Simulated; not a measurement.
# NiO, r2SCAN: a self-consistent calculation at fixed positions

Program: an electronic-structure code (development build), plane waves with its own PAW datasets. The cell is a known structure type with other elements put in, at an estimated volume. It was generated, and needn't be a real material.

## Input

Lengths are in Å, energies in eV and positions fractional. Keys for the starting density, mixing and convergence are left out.

```yaml
crystal:
  lattice:
    - [0.0, 2.11899383, 2.11899383]
    - [2.11899383, 0.0, 2.11899383]
    - [2.11899383, 2.11899383, 0.0]
  atoms:
    - { symbol: Ni, position: [0.0, 0.0, 0.0], spin: 2.0 }
    - { symbol: O, position: [0.5, 0.5, 0.5] }
kpoints:
  mp_grid: { grid: [7, 7, 7], shift: [0.0, 0.0, 0.0] }
magnetization:
  spin_polarized: true
scf:
  occupations: { method: fermi_dirac, width: 0.0231 }
hamiltonian:
  pseudopotentials: { kind: paw }
  xc: r2scan
basis:
  ecutwfc: 500
```

## Result

- Free energy: -6413.4249 eV per cell, -3206.7124 eV per atom (its zero depends on the PAW datasets)
- Energy extrapolated to zero smearing: -6413.4249 eV per cell
- Valence electrons: 24
- k-points at the start of the run: 20
- Spin: collinear
- Total spin moment of the cell: about 2.0 μB

Electrons near each atom are the smooth valence density's integral over a sphere (radii in Å: Ni 1.38, O 0.95). The spheres may overlap, only waves up to 11 Å⁻¹ are summed, and the values aren't ionic charges. The spin moments are the program's own, from other spheres that don't overlap.

| Atom | Electrons | Spin moment, μB |
|---|---|---|
| Ni 1 | 17.42 | 1.68 |
| O 2 | 5.72 | 0.28 |

Long-wave Fourier components of the smooth valence density, as its integral over the cell times exp(-iG·r), in electrons:

| h k l | d, Å | Re | Im |
|---|---|---|---|
| 0 0 1 | 2.447 | 8.27 | 0.00 |
| 0 1 0 | 2.447 | 8.27 | 0.00 |
| 1 0 0 | 2.447 | 8.27 | 0.00 |
| 1 1 1 | 2.447 | 8.27 | 0.00 |
| 0 1 1 | 2.119 | 14.2 | 0.00 |
| 1 0 1 | 2.119 | 14.2 | 0.00 |
| 1 1 0 | 2.119 | 14.2 | 0.00 |
| 0 1 -1 | 1.498 | 9.67 | 0.00 |
| 1 0 -1 | 1.498 | 9.67 | 0.00 |
| 1 1 2 | 1.498 | 9.67 | 0.00 |
| 1 2 1 | 1.498 | 9.67 | 0.00 |
| 1 -1 0 | 1.498 | 9.67 | 0.00 |
| 2 1 1 | 1.498 | 9.67 | 0.00 |
| 1 1 -1 | 1.278 | 5.13 | 0.00 |

This state isn't known to be the ground state.
